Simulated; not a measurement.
# VF6Cs2Tl, r2SCAN +U: a self-consistent calculation at fixed positions

Program: an electronic-structure code (development build), plane waves with its own PAW datasets. The cell is strained, with displaced atoms. It was generated, and needn't be a real material.

## Input

Lengths are in Å, energies in eV and positions fractional. Keys for the starting density, mixing and convergence are left out.

```yaml
crystal:
  lattice:
    - [0.055887, 4.608235, 4.523216]
    - [4.550433, 0.071757, 4.507346]
    - [4.622153, 4.664084, 3.7e-05]
  atoms:
    - { symbol: V, position: [0.99118, 0.000871, 0.009998] }
    - { symbol: F, position: [0.778832, 0.235167, 0.201021] }
    - { symbol: F, position: [0.19179, 0.812674, 0.218874] }
    - { symbol: F, position: [0.207455, 0.801311, 0.797187] }
    - { symbol: F, position: [0.810205, 0.206481, 0.769324] }
    - { symbol: F, position: [0.21705, 0.196955, 0.82223] }
    - { symbol: F, position: [0.788972, 0.796876, 0.234667] }
    - { symbol: Cs, position: [0.27921, 0.224449, 0.262337] }
    - { symbol: Cs, position: [0.750411, 0.7662, 0.762974] }
    - { symbol: Tl, position: [0.496242, 0.523569, 0.500336] }
kpoints:
  mp_grid: { grid: [4, 4, 4], shift: [0.5, 0.0, 0.0] }
magnetization:
  spin_polarized: true
scf:
  occupations: { method: fermi_dirac }
hamiltonian:
  pseudopotentials: { kind: paw }
  xc: r2scan
  hubbard:
    projectors: all-electron-ortho-atomic
    sites: [{ species: V, l: d, u_eff: 1.86 }]
    double_counting: amf
basis:
  ecutwfc: 500
```

## Result

- Free energy: -30618.8001 eV per cell, -3061.8800 eV per atom (its zero depends on the PAW datasets)
- Energy extrapolated to zero smearing: -30618.8000 eV per cell
- Valence electrons: 86
- k-points at the start of the run: 32
- Spin: collinear
- Total spin moment of the cell: about 2.0 μB

Electrons near each atom are the smooth valence density's integral over a sphere (radii in Å: V 1.40, F 0.96, Cs 1.40, Tl 1.40). The spheres may overlap, only waves up to 11 Å⁻¹ are summed, and the values aren't ionic charges. The spin moments are the program's own, from other spheres that don't overlap.

| Atom | Electrons | Spin moment, μB |
|---|---|---|
| V 1 | 13.35 | 1.42 |
| F 2 | 6.75 | 0.02 |
| F 3 | 6.76 | 0.03 |
| F 4 | 6.77 | 0.02 |
| F 5 | 6.75 | 0.02 |
| F 6 | 6.76 | 0.02 |
| F 7 | 6.78 | 0.02 |
| Cs 8 | 6.69 | 0.00 |
| Cs 9 | 6.69 | 0.00 |
| Tl 10 | 11.17 | 0.00 |

Eigenvalues of the Hubbard occupation matrices (spin up; spin down):

- V 1 3d: 0.11 0.19 0.21 0.99 0.99; 0.08 0.09 0.11 0.20 0.20

Long-wave Fourier components of the smooth valence density, as its integral over the cell times exp(-iG·r), in electrons:

| h k l | d, Å | Re | Im |
|---|---|---|---|
| 0 0 1 | 5.311 | 10.1 | -1.17 |
| 1 1 1 | 5.311 | 9.76 | 0.23 |
| 1 0 0 | 5.226 | 10.1 | 0.46 |
| 0 1 0 | 5.202 | 13.3 | 0.94 |
| 1 0 1 | 4.599 | 23.5 | -0.26 |
| 0 1 1 | 4.557 | 23.2 | -2.71 |
| 1 1 0 | 4.515 | 23.6 | -1.78 |
| 1 1 2 | 3.283 | 13.4 | -6.75 |
| 2 1 1 | 3.228 | 14.5 | 0.08 |
| 0 1 -1 | 3.216 | 14.6 | -2.14 |
| 1 0 -1 | 3.213 | 14.1 | -1.35 |
| 1 2 1 | 3.202 | 14.2 | -0.61 |
| 1 -1 0 | 3.193 | 14.7 | -1.55 |
| 2 1 2 | 2.789 | -0.03 | -0.34 |

This state isn't known to be the ground state.
